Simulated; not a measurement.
# Te8Pr6, PBE: a self-consistent calculation at fixed positions

Program: an electronic-structure code (development build), plane waves with its own PAW datasets. The cell is a known structure type with other elements put in, then strained and with its atoms displaced. It was generated, and needn't be a real material.

## Input

Lengths are in Å, energies in eV and positions fractional. Keys for the starting density, mixing and convergence are left out.

```yaml
crystal:
  lattice:
    - [-4.477963, 4.463338, 4.515168]
    - [4.409834, -4.511015, 4.494715]
    - [4.625831, 4.658882, -4.562845]
  atoms:
    - { symbol: Te, position: [0.162909, 0.170342, 0.170466] }
    - { symbol: Te, position: [0.847106, 0.514876, 0.012306] }
    - { symbol: Te, position: [0.509069, 0.010242, 0.342214] }
    - { symbol: Te, position: [0.992225, 0.841223, 0.4963] }
    - { symbol: Te, position: [0.328796, 0.48534, 0.989937] }
    - { symbol: Te, position: [0.663204, 0.65975, 0.669003] }
    - { symbol: Te, position: [0.010025, 0.341784, 0.505349] }
    - { symbol: Te, position: [0.496019, 0.002312, 0.835152] }
    - { symbol: Pr, position: [0.246561, 0.618, 0.368821] }
    - { symbol: Pr, position: [0.381179, 0.250716, 0.632031] }
    - { symbol: Pr, position: [0.748765, 0.878379, 0.1211] }
    - { symbol: Pr, position: [0.134419, 0.758894, 0.881036] }
    - { symbol: Pr, position: [0.615171, 0.369027, 0.248838] }
    - { symbol: Pr, position: [0.865588, 0.126129, 0.748269] }
kpoints:
  mp_grid: { grid: [3, 3, 3], shift: [0.0, 0.0, 0.5] }
magnetization:
  spin_polarized: false
scf:
  occupations: { method: fermi_dirac }
  lower_state_search: "off"
hamiltonian:
  pseudopotentials: { kind: paw }
  xc: pbe
basis:
  ecutwfc: 420
```

## Result

- Free energy: -97462.7749 eV per cell, -6961.6268 eV per atom (its zero depends on the PAW datasets)
- Energy extrapolated to zero smearing: -97461.4578 eV per cell
- Valence electrons: 206
- k-points at the start of the run: 14
- Spin: not polarised

Electrons near each atom are the smooth valence density's integral over a sphere (radii in Å: Te 1.40, Pr 1.40). The spheres may overlap, only waves up to 11 Å⁻¹ are summed, and the values aren't ionic charges.

| Atom | Electrons |
|---|---|
| Te 1 | 14.33 |
| Te 2 | 14.31 |
| Te 3 | 14.32 |
| Te 4 | 14.29 |
| Te 5 | 14.31 |
| Te 6 | 14.30 |
| Te 7 | 14.30 |
| Te 8 | 14.33 |
| Pr 9 | 10.52 |
| Pr 10 | 10.54 |
| Pr 11 | 10.53 |
| Pr 12 | 10.51 |
| Pr 13 | 10.52 |
| Pr 14 | 10.52 |

Long-wave Fourier components of the smooth valence density, as its integral over the cell times exp(-iG·r), in electrons:

| h k l | d, Å | Re | Im |
|---|---|---|---|
| 0 0 1 | 6.523 | 0.36 | 0.15 |
| 0 1 -1 | 6.441 | -0.12 | 1.01 |
| 1 0 -1 | 6.426 | -0.03 | 1.12 |
| 1 0 0 | 6.376 | -0.12 | -0.76 |
| 0 1 0 | 6.331 | -0.15 | -2.37 |
| 1 -1 0 | 6.315 | 1.34 | 0.12 |
| 1 -1 1 | 4.559 | -0.68 | -1.11 |
| 1 -1 -1 | 4.516 | 0.39 | -0.91 |
| 1 1 -1 | 4.504 | -3.08 | -0.86 |
| 0 1 -2 | 3.773 | -16.2 | 1.17 |
| 1 0 -2 | 3.757 | 16.8 | 1.23 |
| 1 1 -2 | 3.738 | 17.9 | -0.53 |
| 1 0 1 | 3.727 | -16.3 | -2.21 |
| 0 1 1 | 3.707 | -18.4 | 2.41 |

This state isn't known to be the ground state.
